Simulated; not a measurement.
# Rb4Zn16As12, a composed functional: a self-consistent calculation at fixed positions

Program: an electronic-structure code (development build), plane waves with its own PAW datasets. The cell is disordered. It was generated, and needn't be a real material.

## Input

Lengths are in Å, energies in eV and positions fractional. Keys for the starting density, mixing and convergence are left out.

```yaml
crystal:
  lattice:
    - [9.003445, -0.100647, -0.469675]
    - [1.61689, 7.827081, -1.553693]
    - [0.302999, -0.419669, 10.879735]
  atoms:
    - { symbol: Rb, position: [0.732964, 0.752735, 0.905577] }
    - { symbol: Rb, position: [0.857696, 0.790595, 0.583006] }
    - { symbol: Rb, position: [0.665105, 0.438784, 0.377484] }
    - { symbol: Rb, position: [0.07825, 0.631376, 0.262937] }
    - { symbol: Zn, position: [0.061056, 0.395241, 0.471202] }
    - { symbol: Zn, position: [0.327843, 0.340514, 0.588712] }
    - { symbol: Zn, position: [0.805257, 0.994024, 0.351635] }
    - { symbol: Zn, position: [0.611937, 0.041152, 0.167402] }
    - { symbol: Zn, position: [0.139528, 0.389439, 0.788427] }
    - { symbol: Zn, position: [0.197819, 0.277273, 0.047622] }
    - { symbol: Zn, position: [0.691765, 0.184832, 0.573247] }
    - { symbol: Zn, position: [0.482429, 0.079449, 0.410924] }
    - { symbol: Zn, position: [0.366878, 0.77383, 0.913118] }
    - { symbol: Zn, position: [0.447316, 0.078828, 0.947407] }
    - { symbol: Zn, position: [0.853853, 0.34657, 0.751054] }
    - { symbol: Zn, position: [0.958931, 0.264246, 0.18298] }
    - { symbol: Zn, position: [0.158429, 0.048428, 0.728251] }
    - { symbol: Zn, position: [0.162654, 0.695464, 0.742179] }
    - { symbol: Zn, position: [0.101977, 0.989364, 0.951353] }
    - { symbol: Zn, position: [0.998442, 0.113013, 0.526327] }
    - { symbol: As, position: [0.928045, 0.94294, 0.127092] }
    - { symbol: As, position: [0.814299, 0.14572, 0.973709] }
    - { symbol: As, position: [0.644987, 0.458231, 0.034507] }
    - { symbol: As, position: [0.935347, 0.423466, 0.990873] }
    - { symbol: As, position: [0.448059, 0.34172, 0.144487] }
    - { symbol: As, position: [0.237403, 0.847799, 0.503297] }
    - { symbol: As, position: [0.09761, 0.67157, 0.973043] }
    - { symbol: As, position: [0.389827, 0.669547, 0.128821] }
    - { symbol: As, position: [0.611477, 0.191785, 0.801551] }
    - { symbol: As, position: [0.426326, 0.638266, 0.619112] }
    - { symbol: As, position: [0.20959, 0.980677, 0.186231] }
    - { symbol: As, position: [0.390883, 0.443143, 0.908989] }
kpoints:
  mp_grid: { grid: [2, 3, 2], shift: [0.5, 0.5, 0.5] }
magnetization:
  spin_polarized: false
scf:
  occupations: { method: methfessel_paxton, width: 0.1007 }
  lower_state_search: "off"
hamiltonian:
  pseudopotentials: { kind: paw }
  xc: { exchange: r2scan, correlation: pbe }
basis:
  ecutwfc: 500
```

## Result

- Free energy: -124668.2543 eV per cell, -3895.8829 eV per atom (its zero depends on the PAW datasets)
- Energy extrapolated to zero smearing: -124668.2521 eV per cell
- Valence electrons: 408
- k-points at the start of the run: 6
- Spin: not polarised

Electrons near each atom are the smooth valence density's integral over a sphere (radii in Å: Rb 1.40, Zn 1.40, As 1.40). The spheres may overlap, only waves up to 11 Å⁻¹ are summed, and the values aren't ionic charges.

| Atom | Electrons |
|---|---|
| Rb 1 | 7.55 |
| Rb 2 | 7.50 |
| Rb 3 | 7.50 |
| Rb 4 | 7.54 |
| Zn 5 | 10.97 |
| Zn 6 | 11.01 |
| Zn 7 | 11.15 |
| Zn 8 | 11.04 |
| Zn 9 | 11.22 |
| Zn 10 | 11.25 |
| Zn 11 | 11.15 |
| Zn 12 | 10.89 |
| Zn 13 | 11.18 |
| Zn 14 | 11.15 |
| Zn 15 | 11.06 |
| Zn 16 | 11.18 |
| Zn 17 | 11.05 |
| Zn 18 | 11.11 |
| Zn 19 | 11.31 |
| Zn 20 | 11.10 |
| As 21 | 14.15 |
| As 22 | 14.09 |
| As 23 | 14.06 |
| As 24 | 14.13 |
| As 25 | 14.08 |
| As 26 | 13.86 |
| As 27 | 14.08 |
| As 28 | 13.99 |
| As 29 | 14.06 |
| As 30 | 13.86 |
| As 31 | 13.83 |
| As 32 | 14.03 |

Long-wave Fourier components of the smooth valence density, as its integral over the cell times exp(-iG·r), in electrons:

| h k l | d, Å | Re | Im |
|---|---|---|---|
| 0 0 1 | 10.618 | 70.6 | 14.2 |
| 1 0 0 | 8.837 | 15.3 | -35.3 |
| 0 1 0 | 7.783 | 11.1 | -46.4 |
| 0 1 -1 | 7.069 | -20.4 | 19.6 |
| 1 0 1 | 6.863 | 16.0 | -2.29 |
| 1 0 -1 | 6.723 | -17.7 | -3.35 |
| 1 1 0 | 6.512 | 61.3 | 18.7 |
| 1 1 -1 | 6.027 | 9.13 | -3.59 |
| 0 1 1 | 5.703 | -13.9 | -32.5 |
| 1 -1 0 | 5.341 | -28.9 | 13.0 |
| 0 0 2 | 5.309 | 54.3 | -26.8 |
| 1 1 1 | 5.173 | 11.3 | 4.43 |
| 1 -1 1 | 5.123 | -2.28 | -24.7 |
| 0 1 -2 | 4.923 | -4.02 | -5.06 |

This state isn't known to be the ground state.
